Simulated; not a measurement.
# K2Co2Cl6, a composed functional: a self-consistent calculation at fixed positions

Program: an electronic-structure code (development build), plane waves with its own PAW datasets. The cell is a known structure type with other elements put in, then strained and with its atoms displaced. It was generated, and needn't be a real material.

## Input

Lengths are in Å, energies in eV and positions fractional. Keys for the starting density, mixing and convergence are left out.

```yaml
crystal:
  lattice:
    - [7.255972, 0.149064, 0.03917]
    - [-3.498893, 6.035631, -0.124553]
    - [0.032805, -0.101509, 5.853579]
  atoms:
    - { symbol: K, position: [0.281666, 0.659287, 0.744873] }
    - { symbol: K, position: [0.682863, 0.337789, 0.204764] }
    - { symbol: Co, position: [0.9768, 0.960638, 0.98742] }
    - { symbol: Co, position: [0.024994, 0.016772, 0.541005] }
    - { symbol: Cl, position: [0.168662, 0.850207, 0.235873] }
    - { symbol: Cl, position: [0.28981, 0.132086, 0.738824] }
    - { symbol: Cl, position: [0.128023, 0.350936, 0.239904] }
    - { symbol: Cl, position: [0.83246, 0.156341, 0.751257] }
    - { symbol: Cl, position: [0.683693, 0.838789, 0.229746] }
    - { symbol: Cl, position: [0.832597, 0.667368, 0.722917] }
kpoints:
  mp_grid: { grid: [3, 3, 3], shift: [0.5, 0.0, 0.5] }
magnetization:
  spin_polarized: false
scf:
  occupations: { method: fermi_dirac }
  lower_state_search: "off"
hamiltonian:
  pseudopotentials: { kind: paw }
  xc: { exchange: { b88: 0.28, rpw86: 0.72 }, correlation: lda }
basis:
  ecutwfc: 420
```

## Result

- Free energy: -20167.6240 eV per cell, -2016.7624 eV per atom (its zero depends on the PAW datasets)
- Energy extrapolated to zero smearing: -20167.4529 eV per cell
- Valence electrons: 94
- k-points at the start of the run: 14
- Spin: not polarised

Electrons near each atom are the smooth valence density's integral over a sphere (radii in Å: K 1.40, Co 1.39, Cl 1.28). The spheres may overlap, only waves up to 11 Å⁻¹ are summed, and the values aren't ionic charges.

| Atom | Electrons |
|---|---|
| K 1 | 7.78 |
| K 2 | 7.77 |
| Co 3 | 16.35 |
| Co 4 | 16.58 |
| Cl 5 | 6.22 |
| Cl 6 | 6.39 |
| Cl 7 | 6.18 |
| Cl 8 | 6.24 |
| Cl 9 | 6.21 |
| Cl 10 | 6.26 |

Long-wave Fourier components of the smooth valence density, as its integral over the cell times exp(-iG·r), in electrons:

| h k l | d, Å | Re | Im |
|---|---|---|---|
| 1 0 0 | 6.352 | 35.6 | -0.15 |
| 1 -1 0 | 6.122 | 26.9 | -2.61 |
| 0 1 0 | 6.103 | 30.0 | 3.00 |
| 0 0 1 | 5.851 | 2.59 | 5.28 |
| 1 0 -1 | 4.320 | -5.45 | -0.11 |
| 0 1 -1 | 4.299 | 2.59 | -2.26 |
| 1 -1 1 | 4.290 | -1.57 | 4.23 |
| 1 0 1 | 4.287 | 4.65 | 11.5 |
| 1 -1 -1 | 4.173 | -0.18 | -5.88 |
| 0 1 1 | 4.152 | -2.88 | 8.99 |
| 2 -1 0 | 3.625 | 28.0 | 1.80 |
| 1 1 0 | 3.614 | 28.4 | 0.77 |
| 1 -2 0 | 3.486 | 28.9 | -6.01 |
| 2 0 0 | 3.176 | 4.21 | -3.71 |

This state isn't known to be the ground state.
